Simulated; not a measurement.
# Mn4Ag4, r2SCAN: a self-consistent calculation at fixed positions

Program: an electronic-structure code (development build), plane waves with its own PAW datasets. The cell is a known structure type with other elements put in, then strained and with its atoms displaced. It was generated, and needn't be a real material.

## Input

Lengths are in Å, energies in eV and positions fractional. Keys for the starting density, mixing and convergence are left out.

```yaml
crystal:
  lattice:
    - [6.678856, -0.004937, 0.028201]
    - [-0.002926, 4.054586, 0.024304]
    - [0.021959, 0.031926, 5.281709]
  atoms:
    - { symbol: Mn, position: [0.158835, 0.257821, 0.118059] }
    - { symbol: Mn, position: [0.340768, 0.746002, 0.651598] }
    - { symbol: Mn, position: [0.68815, 0.219098, 0.36811] }
    - { symbol: Mn, position: [0.826029, 0.756593, 0.870848] }
    - { symbol: Ag, position: [0.056287, 0.311241, 0.658192] }
    - { symbol: Ag, position: [0.44749, 0.727129, 0.123824] }
    - { symbol: Ag, position: [0.556819, 0.210757, 0.891783] }
    - { symbol: Ag, position: [0.953942, 0.7651, 0.376522] }
kpoints:
  mp_grid: { grid: [3, 5, 4], shift: [0.5, 0.0, 0.0] }
magnetization:
  spin_polarized: false
scf:
  occupations: { method: fermi_dirac, width: 0.0529 }
  lower_state_search: "off"
hamiltonian:
  pseudopotentials: { kind: paw }
  xc: r2scan
basis:
  ecutwfc: 500
```

## Result

- Free energy: -46015.4145 eV per cell, -5751.9268 eV per atom (its zero depends on the PAW datasets)
- Energy extrapolated to zero smearing: -46015.3258 eV per cell
- Valence electrons: 136
- k-points at the start of the run: 31
- Spin: not polarised

Electrons near each atom are the smooth valence density's integral over a sphere (radii in Å: Mn 1.40, Ag 1.40). The spheres may overlap, only waves up to 11 Å⁻¹ are summed, and the values aren't ionic charges.

| Atom | Electrons |
|---|---|
| Mn 1 | 14.04 |
| Mn 2 | 14.03 |
| Mn 3 | 14.01 |
| Mn 4 | 14.07 |
| Ag 5 | 18.31 |
| Ag 6 | 18.33 |
| Ag 7 | 18.37 |
| Ag 8 | 18.29 |

Long-wave Fourier components of the smooth valence density, as its integral over the cell times exp(-iG·r), in electrons:

| h k l | d, Å | Re | Im |
|---|---|---|---|
| 1 0 0 | 6.679 | 1.38 | 1.20 |
| 0 0 1 | 5.281 | 6.05 | 2.75 |
| 1 0 1 | 4.160 | -21.2 | -0.87 |
| 1 0 -1 | 4.126 | -26.2 | -1.90 |
| 0 1 0 | 4.054 | -0.77 | 1.57 |
| 1 -1 0 | 3.468 | -6.69 | 9.20 |
| 1 1 0 | 3.463 | -4.68 | 5.13 |
| 2 0 0 | 3.339 | 19.3 | -0.70 |
| 0 1 1 | 3.235 | 6.78 | -5.78 |
| 0 1 -1 | 3.197 | -3.42 | -0.22 |
| 1 1 1 | 2.916 | -9.93 | -11.0 |
| 1 -1 -1 | 2.907 | 16.2 | 6.39 |
| 1 -1 1 | 2.891 | 11.3 | -3.11 |
| 1 1 -1 | 2.877 | -13.9 | 5.01 |

This state isn't known to be the ground state.
